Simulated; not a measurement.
# Tl4Br4BInMg3, PBE: a self-consistent calculation at fixed positions

Program: an electronic-structure code (development build), plane waves with its own PAW datasets. The cell is a stack of two films. It was generated, and needn't be a real material.

## Input

Lengths are in Å, energies in eV and positions fractional. Keys for the starting density, mixing and convergence are left out.

```yaml
crystal:
  lattice:
    - [4.110585, 0.041537, 0.02253]
    - [0.041537, 4.222689, 0.006816]
    - [0.107202, 0.032431, 20.811024]
  atoms:
    - { symbol: Tl, position: [0.702403, 0.186071, 0.0479] }
    - { symbol: Tl, position: [0.672173, 0.205484, 0.229059] }
    - { symbol: Tl, position: [0.698121, 0.229718, 0.40768] }
    - { symbol: Tl, position: [0.710945, 0.206608, 0.593611] }
    - { symbol: Br, position: [0.174373, 0.72174, 0.138265] }
    - { symbol: Br, position: [0.175578, 0.706399, 0.318734] }
    - { symbol: Br, position: [0.197231, 0.727341, 0.502356] }
    - { symbol: Br, position: [0.209557, 0.696047, 0.681553] }
    - { symbol: B, position: [0.831928, 0.874459, 0.799457] }
    - { symbol: In, position: [0.358184, 0.358284, 0.924887] }
    - { symbol: Mg, position: [0.832352, 0.380457, 0.805968] }
    - { symbol: Mg, position: [0.357549, 0.895687, 0.80704] }
    - { symbol: Mg, position: [0.853368, 0.887617, 0.931059] }
kpoints:
  mp_grid: { grid: [5, 4, 1], shift: [0.5, 0.5, 0.5] }
magnetization:
  spin_polarized: false
scf:
  occupations: { method: cold, width: 0.0281 }
  lower_state_search: "off"
hamiltonian:
  pseudopotentials: { kind: paw }
  xc: pbe
basis:
  ecutwfc: 420
```

## Result

- Free energy: -68437.0843 eV per cell, -5264.3911 eV per atom (its zero depends on the PAW datasets)
- Energy extrapolated to zero smearing: -68437.0834 eV per cell
- Valence electrons: 126
- k-points at the start of the run: 10
- Spin: not polarised

Electrons near each atom are the smooth valence density's integral over a sphere (radii in Å: Tl 1.40, Br 1.40, B 1.15, In 1.40, Mg 1.40). The spheres may overlap, only waves up to 11 Å⁻¹ are summed, and the values aren't ionic charges.

| Atom | Electrons |
|---|---|
| Tl 1 | 11.21 |
| Tl 2 | 11.11 |
| Tl 3 | 11.10 |
| Tl 4 | 11.11 |
| Br 5 | 6.00 |
| Br 6 | 6.02 |
| Br 7 | 6.02 |
| Br 8 | 6.02 |
| B 9 | 2.78 |
| In 10 | 11.50 |
| Mg 11 | 9.29 |
| Mg 12 | 9.43 |
| Mg 13 | 8.95 |

Long-wave Fourier components of the smooth valence density, as its integral over the cell times exp(-iG·r), in electrons:

| h k l | d, Å | Re | Im |
|---|---|---|---|
| 0 0 1 | 20.810 | 12.5 | 9.83 |
| 0 0 2 | 10.405 | 1.32 | 14.6 |
| 0 0 3 | 6.937 | -6.87 | 8.39 |
| 0 0 4 | 5.202 | -4.35 | -3.63 |
| 0 1 0 | 4.222 | 7.70 | -18.5 |
| 0 0 5 | 4.162 | 16.8 | -1.95 |
| 0 1 1 | 4.140 | -4.56 | -1.77 |
| 0 1 -1 | 4.135 | 10.3 | -0.49 |
| 1 0 0 | 4.110 | -6.43 | 18.9 |
| 1 0 1 | 4.040 | 4.37 | 2.34 |
| 1 0 -1 | 4.024 | -6.86 | -2.24 |
| 0 1 2 | 3.916 | 0.95 | -10.2 |
| 0 1 -2 | 3.908 | 2.99 | -6.93 |
| 1 0 2 | 3.836 | 1.10 | 4.86 |

This state isn't known to be the ground state.
